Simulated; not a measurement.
# Ga4S6, a composed functional: a self-consistent calculation at fixed positions

Program: an electronic-structure code (development build), plane waves with its own PAW datasets. The cell matches entry 8101056 of the Crystallography Open Database, at 1.007 times its volume per atom.

## Input

Lengths are in Å, energies in eV and positions fractional. Keys for the starting density, mixing and convergence are left out.

```yaml
crystal:
  lattice:
    - [0.0, 6.410741, 0.0]
    - [5.56717, -3.20537, 0.0]
    - [3.642865, 0.0, -6.022207]
  atoms:
    - { symbol: Ga, position: [0.44447, 0.08426, 0.87488] }
    - { symbol: Ga, position: [0.63979, 0.08426, 0.37488] }
    - { symbol: Ga, position: [0.13232, 0.40052, 0.88441] }
    - { symbol: Ga, position: [0.2682, 0.40052, 0.38441] }
    - { symbol: S, position: [0.0811, 0.99, 0.0162] }
    - { symbol: S, position: [0.9089, 0.99, 0.5162] }
    - { symbol: S, position: [0.2453, 0.6756, 0.5001] }
    - { symbol: S, position: [0.4303, 0.6756, 0.0001] }
    - { symbol: S, position: [0.7581, 0.3482, 0.9916] }
    - { symbol: S, position: [0.5901, 0.3482, 0.4916] }
kpoints:
  mp_grid: { grid: [4, 4, 3], shift: [0.0, 0.5, 0.5] }
magnetization:
  spin_polarized: false
scf:
  occupations: { method: fermi_dirac }
  lower_state_search: "off"
hamiltonian:
  pseudopotentials: { kind: paw }
  xc: { exchange: { slater: 0.75, rpbe: 0.25 }, correlation: lyp }
basis:
  ecutwfc: 420
```

## Result

- Free energy: -20015.6934 eV per cell, -2001.5693 eV per atom (its zero depends on the PAW datasets)
- Energy extrapolated to zero smearing: -20015.6934 eV per cell
- Valence electrons: 88
- k-points at the start of the run: 16
- Spin: not polarised

Electrons near each atom are the smooth valence density's integral over a sphere (radii in Å: Ga 1.40, S 1.32). The spheres may overlap, only waves up to 11 Å⁻¹ are summed, and the values aren't ionic charges.

| Atom | Electrons |
|---|---|
| Ga 1 | 12.38 |
| Ga 2 | 12.38 |
| Ga 3 | 12.37 |
| Ga 4 | 12.37 |
| S 5 | 5.36 |
| S 6 | 5.36 |
| S 7 | 5.36 |
| S 8 | 5.36 |
| S 9 | 5.35 |
| S 10 | 5.35 |

Long-wave Fourier components of the smooth valence density, as its integral over the cell times exp(-iG·r), in electrons:

| h k l | d, Å | Re | Im |
|---|---|---|---|
| 1 0 0 | 5.319 | -11.0 | -13.8 |
| 1 -1 0 | 5.319 | -11.0 | 13.8 |
| 0 1 0 | 4.763 | 1.08 | -22.5 |
| 1 0 1 | 4.720 | 10.1 | -2.93 |
| 1 -1 -1 | 4.720 | -10.1 | -2.93 |
| 1 -1 1 | 3.514 | 1.96 | -8.92 |
| 1 0 -1 | 3.514 | -1.96 | -8.92 |
| 0 1 2 | 3.488 | 19.4 | -0.96 |
| 1 1 1 | 3.212 | 0.03 | -27.7 |
| 1 -2 -1 | 3.212 | -0.03 | -27.7 |
| 2 -1 0 | 3.205 | 26.5 | 0.00 |
| 1 0 2 | 3.021 | 11.8 | -11.7 |
| 1 -1 -2 | 3.021 | 11.8 | 11.7 |
| 0 0 2 | 3.011 | 17.9 | 35.7 |

This state isn't known to be the ground state.
